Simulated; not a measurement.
# Ho2In2Ag4, PBE: a self-consistent calculation at fixed positions

Program: an electronic-structure code (development build), plane waves with its own PAW datasets. The cell matches entry 1509820 of the Crystallography Open Database, at 1.005 times its volume per atom.

## Input

Lengths are in Å, energies in eV and positions fractional. Keys for the starting density, mixing and convergence are left out.

```yaml
crystal:
  lattice:
    - [3.45182094, 3.45182094, 6.90364187]
    - [-3.45182094, 3.45182094, 0.0]
    - [3.45182094, 3.45182094, 0.0]
  atoms:
    - { symbol: Ho, position: [0.0, 0.0, 0.0], spin: 4.0 }
    - { symbol: Ho, position: [0.5, 0.5, 0.0], spin: 4.0 }
    - { symbol: In, position: [0.0, 0.5, 0.5], spin: 0.0 }
    - { symbol: In, position: [0.5, 0.0, 0.5], spin: 0.0 }
    - { symbol: Ag, position: [0.25, 0.0, 0.25], spin: 0.0 }
    - { symbol: Ag, position: [0.75, 0.5, 0.25], spin: 0.0 }
    - { symbol: Ag, position: [0.25, 0.5, 0.75], spin: 0.0 }
    - { symbol: Ag, position: [0.75, 0.0, 0.75], spin: 0.0 }
kpoints:
  mp_grid: { grid: [3, 4, 5], shift: [0.0, 0.5, 0.0] }
magnetization:
  spin_polarized: true
scf:
  occupations: { method: methfessel_paxton, width: 0.218 }
hamiltonian:
  pseudopotentials: { kind: paw }
  xc: pbe
basis:
  ecutwfc: 420
```

## Result

- Free energy: -64199.1298 eV per cell, -8024.8912 eV per atom (its zero depends on the PAW datasets)
- Energy extrapolated to zero smearing: -64199.1175 eV per cell
- Valence electrons: 144
- k-points at the start of the run: 30 (the crystal's symmetry wasn't imposed)
- Spin: collinear
- Total spin moment of the cell: about 7.2 μB

Electrons near each atom are the smooth valence density's integral over a sphere (radii in Å: Ho 1.40, In 1.40, Ag 1.40). The spheres may overlap, only waves up to 11 Å⁻¹ are summed, and the values aren't ionic charges. The spin moments are the program's own, from other spheres that don't overlap.

| Atom | Electrons | Spin moment, μB |
|---|---|---|
| Ho 1 | 18.92 | 3.59 |
| Ho 2 | 18.92 | 3.59 |
| In 3 | 11.51 | 0.00 |
| In 4 | 11.51 | 0.00 |
| Ag 5 | 18.14 | 0.00 |
| Ag 6 | 18.14 | 0.00 |
| Ag 7 | 18.14 | 0.00 |
| Ag 8 | 18.14 | 0.00 |

Long-wave Fourier components of the smooth valence density, as its integral over the cell times exp(-iG·r), in electrons:

| h k l | d, Å | Re | Im |
|---|---|---|---|
| 0 0 1 | 3.986 | 13.1 | 0.00 |
| 1 1 0 | 3.986 | 13.1 | 0.00 |
| 1 -1 0 | 3.986 | 13.1 | 0.00 |
| 2 0 1 | 3.986 | 13.1 | 0.00 |
| 1 1 1 | 3.452 | -8.95 | 0.00 |
| 1 -1 1 | 3.452 | -8.95 | 0.00 |
| 2 0 0 | 3.452 | -8.97 | 0.00 |
| 0 2 0 | 2.441 | 77.3 | 0.00 |
| 2 0 2 | 2.441 | 77.3 | 0.00 |
| 1 1 -1 | 2.441 | 77.3 | 0.00 |
| 1 -1 -1 | 2.441 | 77.3 | 0.00 |
| 3 1 1 | 2.441 | 77.3 | 0.00 |
| 3 -1 1 | 2.441 | 77.3 | 0.00 |
| 0 2 1 | 2.082 | 9.67 | 0.00 |

This state isn't known to be the ground state. An open f shell has many self-consistent states, and a run often ends in a higher one.
